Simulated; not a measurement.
# Co2Na4Br4, r2SCAN: a self-consistent calculation at fixed positions

Program: an electronic-structure code (development build), plane waves with its own PAW datasets. The cell is a stack of two films. It was generated, and needn't be a real material.

## Input

Lengths are in Å, energies in eV and positions fractional. Keys for the starting density, mixing and convergence are left out.

```yaml
crystal:
  lattice:
    - [3.398477, -0.015482, -0.00127]
    - [-1.68583, -2.974492, -0.004981]
    - [-0.009256, 0.047243, 24.563175]
  atoms:
    - { symbol: Co, position: [0.360899, 0.70146, 0.026143], spin: 3.0 }
    - { symbol: Co, position: [0.002127, 0.028186, 0.069127], spin: 3.0 }
    - { symbol: Na, position: [0.455296, 0.021371, 0.263476] }
    - { symbol: Na, position: [0.806644, 0.747904, 0.490617] }
    - { symbol: Na, position: [0.135823, 0.323375, 0.707841] }
    - { symbol: Na, position: [0.441127, 0.049772, 0.932716] }
    - { symbol: Br, position: [0.719307, 0.641528, 0.152275] }
    - { symbol: Br, position: [0.10082, 0.344072, 0.376253] }
    - { symbol: Br, position: [0.464373, 0.998291, 0.598501] }
    - { symbol: Br, position: [0.817201, 0.716333, 0.815814] }
kpoints:
  mp_grid: { grid: [6, 6, 1], shift: [0.0, 0.5, 0.5] }
magnetization:
  spin_polarized: true
scf:
  occupations: { method: fermi_dirac }
hamiltonian:
  pseudopotentials: { kind: paw }
  xc: r2scan
total_charge: -1
basis:
  ecutwfc: 500
```

## Result

- Free energy: -27387.5702 eV per cell, -2738.7570 eV per atom (its zero depends on the PAW datasets)
- Energy extrapolated to zero smearing: -27387.5233 eV per cell
- Valence electrons: 99
- k-points at the start of the run: 18
- Spin: collinear
- Total spin moment of the cell: about 3.8 μB

Electrons near each atom are the smooth valence density's integral over a sphere (radii in Å: Co 1.39, Na 1.40, Br 1.40). The spheres may overlap, only waves up to 11 Å⁻¹ are summed, and the values aren't ionic charges. The spin moments are the program's own, from other spheres that don't overlap.

| Atom | Electrons | Spin moment, μB |
|---|---|---|
| Co 1 | 16.60 | 1.93 |
| Co 2 | 16.68 | 2.00 |
| Na 3 | 8.19 | -0.01 |
| Na 4 | 8.18 | 0.00 |
| Na 5 | 8.18 | 0.00 |
| Na 6 | 8.30 | -0.01 |
| Br 7 | 6.21 | 0.02 |
| Br 8 | 6.11 | 0.00 |
| Br 9 | 6.13 | 0.00 |
| Br 10 | 6.12 | -0.01 |

Long-wave Fourier components of the smooth valence density, as its integral over the cell times exp(-iG·r), in electrons:

| h k l | d, Å | Re | Im |
|---|---|---|---|
| 0 0 1 | 24.563 | 24.4 | -7.17 |
| 0 0 2 | 12.281 | 20.4 | -14.4 |
| 0 0 3 | 8.188 | 15.1 | -16.8 |
| 0 0 4 | 6.141 | 12.8 | -16.5 |
| 0 0 5 | 4.913 | -5.66 | -17.6 |
| 0 0 6 | 4.094 | -6.26 | -13.3 |
| 0 0 7 | 3.509 | -9.19 | -6.15 |
| 0 0 8 | 3.070 | -6.41 | -5.05 |
| 0 1 0 | 2.982 | 17.3 | 10.2 |
| 1 0 0 | 2.964 | -1.25 | -9.69 |
| 0 1 -1 | 2.962 | 6.34 | 14.6 |
| 0 1 1 | 2.959 | 15.8 | -0.74 |
| 1 0 -1 | 2.944 | -6.13 | -14.4 |
| 1 0 1 | 2.942 | -2.53 | -9.90 |

This state isn't known to be the ground state.
